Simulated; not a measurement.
# Ti4Au4, PBE: a self-consistent calculation at fixed positions

Program: an electronic-structure code (development build), plane waves with its own PAW datasets. The cell is a known structure type with other elements put in, at an estimated volume. It was generated, and needn't be a real material.

## Input

Lengths are in Å, energies in eV and positions fractional. Keys for the starting density, mixing and convergence are left out.

```yaml
crystal:
  lattice:
    - [4.662296, 0.0, 0.0]
    - [0.0, 3.801357, 0.0]
    - [0.0, 0.0, 7.068082]
  atoms:
    - { symbol: Ti, position: [0.25, 0.5, 0.18132] }
    - { symbol: Ti, position: [0.75, 0.5, 0.81868] }
    - { symbol: Au, position: [0.25, 0.0, 0.41838] }
    - { symbol: Au, position: [0.75, 0.0, 0.58162] }
    - { symbol: Ti, position: [0.25, 0.0, 0.75927] }
    - { symbol: Ti, position: [0.75, 0.0, 0.24073] }
    - { symbol: Au, position: [0.0, 0.5, 0.5] }
    - { symbol: Au, position: [0.5, 0.5, 0.5] }
kpoints:
  mp_grid: { grid: [4, 5, 3], shift: [0.5, 0.0, 0.5] }
magnetization:
  spin_polarized: false
scf:
  occupations: { method: methfessel_paxton, width: 0.0121 }
  lower_state_search: "off"
hamiltonian:
  pseudopotentials: { kind: paw }
  xc: pbe
basis:
  ecutwfc: 420
```

## Result

- Free energy: -62577.7764 eV per cell, -7822.2221 eV per atom (its zero depends on the PAW datasets)
- Energy extrapolated to zero smearing: -62577.7764 eV per cell
- Valence electrons: 124
- k-points at the start of the run: 12
- Spin: not polarised

Electrons near each atom are the smooth valence density's integral over a sphere (radii in Å: Ti 1.40, Au 1.40). The spheres may overlap, only waves up to 11 Å⁻¹ are summed, and the values aren't ionic charges.

| Atom | Electrons |
|---|---|
| Ti 1 | 11.10 |
| Ti 2 | 11.10 |
| Au 3 | 19.52 |
| Au 4 | 19.52 |
| Ti 5 | 11.10 |
| Ti 6 | 11.10 |
| Au 7 | 19.68 |
| Au 8 | 19.68 |

Long-wave Fourier components of the smooth valence density, as its integral over the cell times exp(-iG·r), in electrons:

| h k l | d, Å | Re | Im |
|---|---|---|---|
| 0 0 1 | 7.068 | -54.1 | 0.00 |
| 1 0 1 | 3.892 | -12.2 | 0.00 |
| 1 0 -1 | 3.892 | 12.2 | 0.00 |
| 0 0 2 | 3.534 | 13.1 | 0.00 |
| 0 1 1 | 3.348 | -2.38 | 0.00 |
| 0 1 -1 | 3.348 | -2.38 | 0.00 |
| 1 0 2 | 2.816 | 9.91 | 0.00 |
| 1 0 -2 | 2.816 | -9.91 | 0.00 |
| 1 1 1 | 2.719 | 15.1 | 0.00 |
| 1 1 -1 | 2.719 | -15.1 | 0.00 |
| 1 -1 1 | 2.719 | 15.1 | 0.00 |
| 1 -1 -1 | 2.719 | -15.1 | 0.00 |
| 0 1 2 | 2.588 | -14.0 | 0.00 |
| 0 1 -2 | 2.588 | -14.0 | 0.00 |

This state isn't known to be the ground state.
